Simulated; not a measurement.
# B16Mo4Th4, a composed functional: a self-consistent calculation at fixed positions

Program: an electronic-structure code (development build), plane waves with its own PAW datasets. The cell is disordered. It was generated, and needn't be a real material.

## Input

Lengths are in Å, energies in eV and positions fractional. Keys for the starting density, mixing and convergence are left out.

```yaml
crystal:
  lattice:
    - [5.936825, -0.622181, 1.466257]
    - [0.693139, 6.591269, 0.521082]
    - [-0.803212, 1.049763, 7.605016]
  atoms:
    - { symbol: B, position: [0.710424, 0.514651, 0.624373] }
    - { symbol: B, position: [0.900332, 0.253777, 0.458495] }
    - { symbol: B, position: [0.348077, 0.935555, 0.333906] }
    - { symbol: B, position: [0.450744, 0.651037, 0.639021] }
    - { symbol: Mo, position: [0.65138, 0.884029, 0.857067] }
    - { symbol: Mo, position: [0.393642, 0.186888, 0.94085] }
    - { symbol: Mo, position: [0.605159, 0.751796, 0.208485] }
    - { symbol: Mo, position: [0.955903, 0.537391, 0.105292] }
    - { symbol: B, position: [0.134579, 0.599103, 0.829345] }
    - { symbol: B, position: [0.844362, 0.952465, 0.317049] }
    - { symbol: B, position: [0.687305, 0.767811, 0.487467] }
    - { symbol: B, position: [0.634174, 0.440116, 0.937481] }
    - { symbol: B, position: [0.055256, 0.828994, 0.916029] }
    - { symbol: B, position: [0.285887, 0.69472, 0.075225] }
    - { symbol: B, position: [0.91668, 0.929399, 0.094189] }
    - { symbol: B, position: [0.338209, 0.168862, 0.569966] }
    - { symbol: B, position: [0.975556, 0.186733, 0.127235] }
    - { symbol: B, position: [0.157622, 0.150465, 0.295971] }
    - { symbol: B, position: [0.20311, 0.937965, 0.140658] }
    - { symbol: B, position: [0.796106, 0.527826, 0.38738] }
    - { symbol: Th, position: [0.20749, 0.520096, 0.412081] }
    - { symbol: Th, position: [0.590999, 0.251396, 0.262831] }
    - { symbol: Th, position: [0.040099, 0.897052, 0.58719] }
    - { symbol: Th, position: [0.963642, 0.267108, 0.796097] }
kpoints:
  mp_grid: { grid: [3, 3, 3], shift: [0.5, 0.5, 0.5] }
magnetization:
  spin_polarized: false
scf:
  occupations: { method: gaussian, width: 0.0892 }
  lower_state_search: "off"
hamiltonian:
  pseudopotentials: { kind: paw }
  xc:
    exchange: { pbe: { weight: 1.0, kappa: 0.766, mu: 0.1839 } }
    correlation: pbe
basis:
  ecutwfc: 420
```

## Result

- Free energy: -74824.6633 eV per cell, -3117.6943 eV per atom (its zero depends on the PAW datasets)
- Energy extrapolated to zero smearing: -74824.6320 eV per cell
- Valence electrons: 152
- k-points at the start of the run: 14
- Spin: not polarised

Electrons near each atom are the smooth valence density's integral over a sphere (radii in Å: B 1.15, Mo 1.40, Th 1.40). The spheres may overlap, only waves up to 11 Å⁻¹ are summed, and the values aren't ionic charges.

| Atom | Electrons |
|---|---|
| B 1 | 2.90 |
| B 2 | 2.81 |
| B 3 | 3.05 |
| B 4 | 2.63 |
| Mo 5 | 12.50 |
| Mo 6 | 12.63 |
| Mo 7 | 13.09 |
| Mo 8 | 13.04 |
| B 9 | 2.80 |
| B 10 | 3.14 |
| B 11 | 3.08 |
| B 12 | 2.57 |
| B 13 | 3.10 |
| B 14 | 2.78 |
| B 15 | 3.31 |
| B 16 | 2.50 |
| B 17 | 3.16 |
| B 18 | 3.01 |
| B 19 | 3.07 |
| B 20 | 3.17 |
| Th 21 | 8.92 |
| Th 22 | 8.96 |
| Th 23 | 9.03 |
| Th 24 | 8.89 |

Long-wave Fourier components of the smooth valence density, as its integral over the cell times exp(-iG·r), in electrons:

| h k l | d, Å | Re | Im |
|---|---|---|---|
| 0 0 1 | 7.507 | 15.6 | -12.7 |
| 0 1 0 | 6.512 | 1.96 | 5.12 |
| 1 0 0 | 6.102 | 3.85 | 8.59 |
| 0 1 1 | 5.494 | 9.20 | 7.56 |
| 1 0 1 | 5.038 | -2.92 | 10.8 |
| 0 1 -1 | 4.494 | -2.47 | -12.7 |
| 1 0 -1 | 4.480 | -8.28 | 1.51 |
| 1 -1 0 | 4.465 | 0.89 | 1.77 |
| 1 1 0 | 4.441 | -19.7 | -0.99 |
| 1 1 1 | 4.262 | -21.5 | 2.49 |
| 1 -1 -1 | 3.925 | -2.80 | -8.06 |
| 1 -1 1 | 3.756 | -8.32 | -0.59 |
| 0 0 2 | 3.753 | -2.75 | 5.34 |
| 0 1 2 | 3.577 | 8.93 | 4.27 |

This state isn't known to be the ground state.
